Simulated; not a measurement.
# Bi2O4Br2Sr2, r2SCAN: a self-consistent calculation at fixed positions

Program: an electronic-structure code (development build), plane waves with its own PAW datasets. The cell is a slab in vacuum. It was generated, and needn't be a real material.

## Input

Lengths are in Å, energies in eV and positions fractional. Keys for the starting density, mixing and convergence are left out.

```yaml
crystal:
  lattice:
    - [5.72298, 0.0, 0.0]
    - [2.857078, 6.366915, 0.0]
    - [0.0, 0.0, 23.18688193]
  atoms:
    - { symbol: Bi, position: [0.077572, 0.79705, 0.48057328] }
    - { symbol: Bi, position: [0.929928, 0.174026, 0.58320041] }
    - { symbol: O, position: [0.196215, 0.012514, 0.53646832] }
    - { symbol: O, position: [0.74453, 0.009203, 0.40936929] }
    - { symbol: O, position: [0.725416, 0.033527, 0.53708511] }
    - { symbol: O, position: [0.241058, 0.005146, 0.41255031] }
    - { symbol: Br, position: [0.695266, 0.57477, 0.47206031] }
    - { symbol: Br, position: [0.253574, 0.488753, 0.59063071] }
    - { symbol: Sr, position: [0.389113, 0.233821, 0.4898145] }
    - { symbol: Sr, position: [0.586709, 0.834978, 0.582124] }
kpoints:
  mp_grid: { grid: [4, 3, 1], shift: [0.0, 0.0, 0.0] }
magnetization:
  spin_polarized: false
scf:
  occupations: { method: fermi_dirac }
hamiltonian:
  pseudopotentials: { kind: paw }
  xc: r2scan
basis:
  ecutwfc: 500
efield:
  axis: 3
  dipole_correction: true
```

## Result

- Free energy: -39790.4016 eV per cell, -3979.0402 eV per atom (its zero depends on the PAW datasets)
- Energy extrapolated to zero smearing: -39790.3060 eV per cell
- Valence electrons: 88
- k-points at the start of the run: 7
- Spin: not polarised

Electrons near each atom are the smooth valence density's integral over a sphere (radii in Å: Bi 1.40, O 0.95, Br 1.40, Sr 1.40). The spheres may overlap, only waves up to 11 Å⁻¹ are summed, and the values aren't ionic charges.

| Atom | Electrons |
|---|---|
| Bi 1 | 12.55 |
| Bi 2 | 13.29 |
| O 3 | 5.91 |
| O 4 | 5.29 |
| O 5 | 5.83 |
| O 6 | 5.28 |
| Br 7 | 6.08 |
| Br 8 | 6.15 |
| Sr 9 | 8.17 |
| Sr 10 | 8.22 |

Long-wave Fourier components of the smooth valence density, as the integral over the cell of the density times exp(-iG·r), in electrons:

| h k l | d, Å | Re | Im |
|---|---|---|---|
| 0 0 1 | 23.187 | -80.1 | 8.50 |
| 0 0 2 | 11.593 | 59.4 | -13.8 |
| 0 0 3 | 7.729 | -32.9 | 14.4 |
| 0 1 0 | 6.367 | 26.2 | -0.38 |
| 0 1 1 | 6.140 | -19.7 | -1.82 |
| 0 1 -1 | 6.140 | -27.7 | 1.17 |
| 0 0 4 | 5.797 | 8.78 | -10.8 |
| 0 1 2 | 5.581 | 9.73 | 3.71 |
| 0 1 -2 | 5.581 | 23.8 | 0.55 |
| 1 0 0 | 5.221 | 8.32 | -1.32 |
| 1 1 0 | 5.219 | 7.08 | 2.91 |
| 1 0 1 | 5.094 | -8.93 | 3.54 |
| 1 0 -1 | 5.094 | -6.10 | -0.18 |
| 1 1 1 | 5.091 | -3.80 | -2.15 |

This state isn't known to be the ground state.
